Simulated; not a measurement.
# Ba2Cu2Bi2, PBE: a self-consistent calculation at fixed positions

Program: an electronic-structure code (development build), plane waves with its own PAW datasets. The cell is a crystal's, with a point defect. It was generated, and needn't be a real material.

## Input

Lengths are in Å, energies in eV and positions fractional. Keys for the starting density, mixing and convergence are left out.

```yaml
crystal:
  lattice:
    - [4.935241, -0.059948, 0.026552]
    - [-2.519537, 4.106785, -0.031029]
    - [0.053026, -0.040938, 9.498551]
  atoms:
    - { symbol: Ba, position: [0.295773, 0.638333, 0.748278] }
    - { symbol: Cu, position: [0.677497, 0.334099, 0.231829] }
    - { symbol: Bi, position: [0.368309, 0.665956, 0.268845] }
    - { symbol: Bi, position: [0.632832, 0.306752, 0.745367] }
    - { symbol: Ba, position: [0.980485, 0.031714, 0.982708] }
    - { symbol: Cu, position: [0.988536, 0.96299, 0.496725] }
kpoints:
  mp_grid: { grid: [4, 5, 2], shift: [0.0, 0.5, 0.5] }
magnetization:
  spin_polarized: false
scf:
  occupations: { method: gaussian, width: 0.0613 }
  lower_state_search: "off"
hamiltonian:
  pseudopotentials: { kind: paw }
  xc: pbe
basis:
  ecutwfc: 420
```

## Result

- Free energy: -49939.0717 eV per cell, -8323.1786 eV per atom (its zero depends on the PAW datasets)
- Energy extrapolated to zero smearing: -49939.0701 eV per cell
- Valence electrons: 88
- k-points at the start of the run: 20
- Spin: not polarised

Electrons near each atom are the smooth valence density's integral over a sphere (radii in Å: Ba 1.40, Cu 1.40, Bi 1.40). The spheres may overlap, only waves up to 11 Å⁻¹ are summed, and the values aren't ionic charges.

| Atom | Electrons |
|---|---|
| Ba 1 | 7.74 |
| Cu 2 | 18.25 |
| Bi 3 | 12.79 |
| Bi 4 | 13.27 |
| Ba 5 | 7.40 |
| Cu 6 | 17.96 |

Long-wave Fourier components of the smooth valence density, as the integral over the cell of the density times exp(-iG·r), in electrons:

| h k l | d, Å | Re | Im |
|---|---|---|---|
| 0 0 1 | 9.498 | -9.83 | -8.84 |
| 0 0 2 | 4.749 | -22.4 | -0.03 |
| 1 -1 0 | 4.268 | 1.28 | -9.34 |
| 1 0 0 | 4.175 | -1.24 | 11.5 |
| 0 1 0 | 4.076 | 0.59 | -8.25 |
| 1 -1 1 | 3.913 | -10.9 | 6.30 |
| 1 -1 -1 | 3.873 | -12.3 | -2.93 |
| 1 0 1 | 3.829 | -6.61 | 7.58 |
| 1 0 -1 | 3.816 | -15.3 | -3.99 |
| 0 1 -1 | 3.757 | -11.4 | -13.5 |
| 0 1 1 | 3.734 | -10.7 | -0.44 |
| 1 -1 2 | 3.196 | 29.5 | 10.3 |
| 0 0 3 | 3.166 | -12.8 | 9.72 |
| 1 -1 -2 | 3.153 | 39.6 | 4.45 |

This state isn't known to be the ground state.
